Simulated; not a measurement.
# O6Ba2Os2, r2SCAN: a self-consistent calculation at fixed positions

Program: an electronic-structure code (development build), plane waves with its own PAW datasets. The cell is a known structure type with other elements put in, at an estimated volume. It was generated, and needn't be a real material.

## Input

Lengths are in Å, energies in eV and positions fractional. Keys for the starting density, mixing and convergence are left out.

```yaml
crystal:
  lattice:
    - [2.830462, 4.902501, 0.0]
    - [-2.830462, 4.902501, 0.0]
    - [0.0, 0.0, 4.881154]
  atoms:
    - { symbol: O, position: [0.83333, 0.83333, 0.25], spin: 0.0 }
    - { symbol: O, position: [0.16667, 0.66666, 0.75], spin: 0.0 }
    - { symbol: O, position: [0.33334, 0.83333, 0.25], spin: 0.0 }
    - { symbol: O, position: [0.16667, 0.16667, 0.75], spin: 0.0 }
    - { symbol: O, position: [0.83333, 0.33334, 0.25], spin: 0.0 }
    - { symbol: O, position: [0.66666, 0.16667, 0.75], spin: 0.0 }
    - { symbol: Ba, position: [0.3333, 0.3334, 0.25], spin: 0.0 }
    - { symbol: Ba, position: [0.6666, 0.6667, 0.75], spin: 0.0 }
    - { symbol: Os, position: [0.0, 0.0, 0.0], spin: 2.0 }
    - { symbol: Os, position: [0.0, 0.0, 0.5], spin: 2.0 }
kpoints:
  mp_grid: { grid: [4, 4, 4], shift: [0.0, 0.0, 0.0] }
magnetization:
  spin_polarized: true
scf:
  occupations: { method: fermi_dirac }
hamiltonian:
  pseudopotentials: { kind: paw }
  xc: r2scan
basis:
  ecutwfc: 500
```

## Result

- Free energy: -38138.3942 eV per cell, -3813.8394 eV per atom (its zero depends on the PAW datasets)
- Energy extrapolated to zero smearing: -38138.3073 eV per cell
- Valence electrons: 88
- k-points at the start of the run: 21
- Spin: collinear
- Total spin moment of the cell: about 2.5 μB

Electrons near each atom are the smooth valence density's integral over a sphere (radii in Å: O 0.95, Ba 1.40, Os 1.40). The spheres may overlap, only waves up to 11 Å⁻¹ are summed, and the values aren't ionic charges. The spin moments are the program's own, from other spheres that don't overlap.

| Atom | Electrons | Spin moment, μB |
|---|---|---|
| O 1 | 5.72 | 0.13 |
| O 2 | 5.72 | 0.13 |
| O 3 | 5.72 | 0.13 |
| O 4 | 5.72 | 0.13 |
| O 5 | 5.72 | 0.13 |
| O 6 | 5.72 | 0.13 |
| Ba 7 | 7.37 | 0.00 |
| Ba 8 | 7.37 | 0.00 |
| Os 9 | 15.61 | 0.56 |
| Os 10 | 15.61 | 0.56 |

Long-wave Fourier components of the smooth valence density, as the integral over the cell of the density times exp(-iG·r), in electrons:

| h k l | d, Å | Re | Im |
|---|---|---|---|
| 0 1 0 | 4.902 | 24.2 | 0.00 |
| 1 0 0 | 4.902 | 24.2 | 0.00 |
| 1 1 0 | 4.902 | 24.2 | 0.00 |
| 0 1 1 | 3.459 | 0.98 | 0.00 |
| 0 1 -1 | 3.459 | -0.98 | 0.00 |
| 1 0 1 | 3.459 | 0.98 | 0.00 |
| 1 0 -1 | 3.459 | -0.98 | 0.00 |
| 1 1 1 | 3.459 | -0.98 | 0.00 |
| 1 1 -1 | 3.459 | 0.98 | 0.00 |
| 1 -1 0 | 2.830 | 14.4 | 0.00 |
| 1 2 0 | 2.830 | 14.4 | 0.00 |
| 2 1 0 | 2.830 | 14.4 | 0.00 |
| 0 2 0 | 2.451 | 0.65 | 0.00 |
| 2 0 0 | 2.451 | 0.65 | 0.00 |

This state isn't known to be the ground state.
